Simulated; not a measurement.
# O6Cr2, r2SCAN: a self-consistent calculation at fixed positions

Program: an electronic-structure code (development build), plane waves with its own PAW datasets. The cell is strained, with displaced atoms. It was generated, and needn't be a real material.

## Input

Lengths are in Å, energies in eV and positions fractional. Keys for the starting density, mixing and convergence are left out.

```yaml
crystal:
  lattice:
    - [2.27048657, 4.29886846, -0.01688403]
    - [2.44856494, -4.39853158, 0.06958441]
    - [-0.06319864, 0.05803299, -5.85478887]
  atoms:
    - { symbol: O, position: [0.16025963, 0.47374417, 0.75339865] }
    - { symbol: O, position: [0.45881672, 0.12948094, 0.25237253] }
    - { symbol: Cr, position: [0.90823513, 0.1111535, 0.72851738], spin: 3.0 }
    - { symbol: Cr, position: [0.10808477, 0.9051553, 0.26031859], spin: 3.0 }
    - { symbol: O, position: [0.87210045, 0.88799993, 0.98785942] }
    - { symbol: O, position: [0.89181328, 0.89248089, 0.49774787] }
    - { symbol: O, position: [0.68310057, 0.22421703, 0.73932674] }
    - { symbol: O, position: [0.19272281, 0.65327616, 0.26250416] }
kpoints:
  mp_grid: { grid: [5, 4, 3], shift: [0.0, 0.0, 0.0] }
magnetization:
  spin_polarized: true
scf:
  occupations: { method: fermi_dirac, width: 0.0768 }
hamiltonian:
  pseudopotentials: { kind: paw }
  xc: r2scan
basis:
  ecutwfc: 500
```

## Result

- Free energy: -10169.8412 eV per cell, -1271.2301 eV per atom (its zero depends on the PAW datasets)
- Energy extrapolated to zero smearing: -10169.8411 eV per cell
- Valence electrons: 64
- k-points at the start of the run: 31
- Spin: collinear, with every site's spin moment under 0.01 μB

Electrons near each atom are the smooth valence density's integral over a sphere (radii in Å: O 0.95, Cr 1.40). The spheres may overlap, only waves up to 11 Å⁻¹ are summed, and the values aren't ionic charges.

| Atom | Electrons |
|---|---|
| O 1 | 5.74 |
| O 2 | 5.95 |
| Cr 3 | 17.11 |
| Cr 4 | 17.20 |
| O 5 | 5.61 |
| O 6 | 5.85 |
| O 7 | 5.86 |
| O 8 | 5.77 |

Long-wave Fourier components of the smooth valence density, as the integral over the cell of the density times exp(-iG·r), in electrons:

| h k l | d, Å | Re | Im |
|---|---|---|---|
| 0 0 1 | 5.853 | -3.12 | 0.32 |
| 1 -1 0 | 4.345 | 2.27 | 0.76 |
| 0 1 0 | 4.218 | 21.6 | 0.34 |
| 1 0 0 | 4.075 | 22.3 | 0.32 |
| 1 -1 1 | 3.521 | -25.2 | 0.72 |
| 0 1 -1 | 3.469 | -19.2 | 5.61 |
| 1 -1 -1 | 3.457 | 25.1 | -0.77 |
| 0 1 1 | 3.377 | 15.8 | -4.29 |
| 1 0 -1 | 3.359 | 15.6 | -4.12 |
| 1 0 1 | 3.329 | -19.3 | 4.31 |
| 0 0 2 | 2.926 | -26.1 | 0.00 |
| 1 -2 0 | 2.515 | 5.86 | -13.6 |
| 1 -1 2 | 2.449 | 16.4 | 0.69 |
| 0 1 -2 | 2.437 | -0.55 | 10.0 |

This state isn't known to be the ground state.
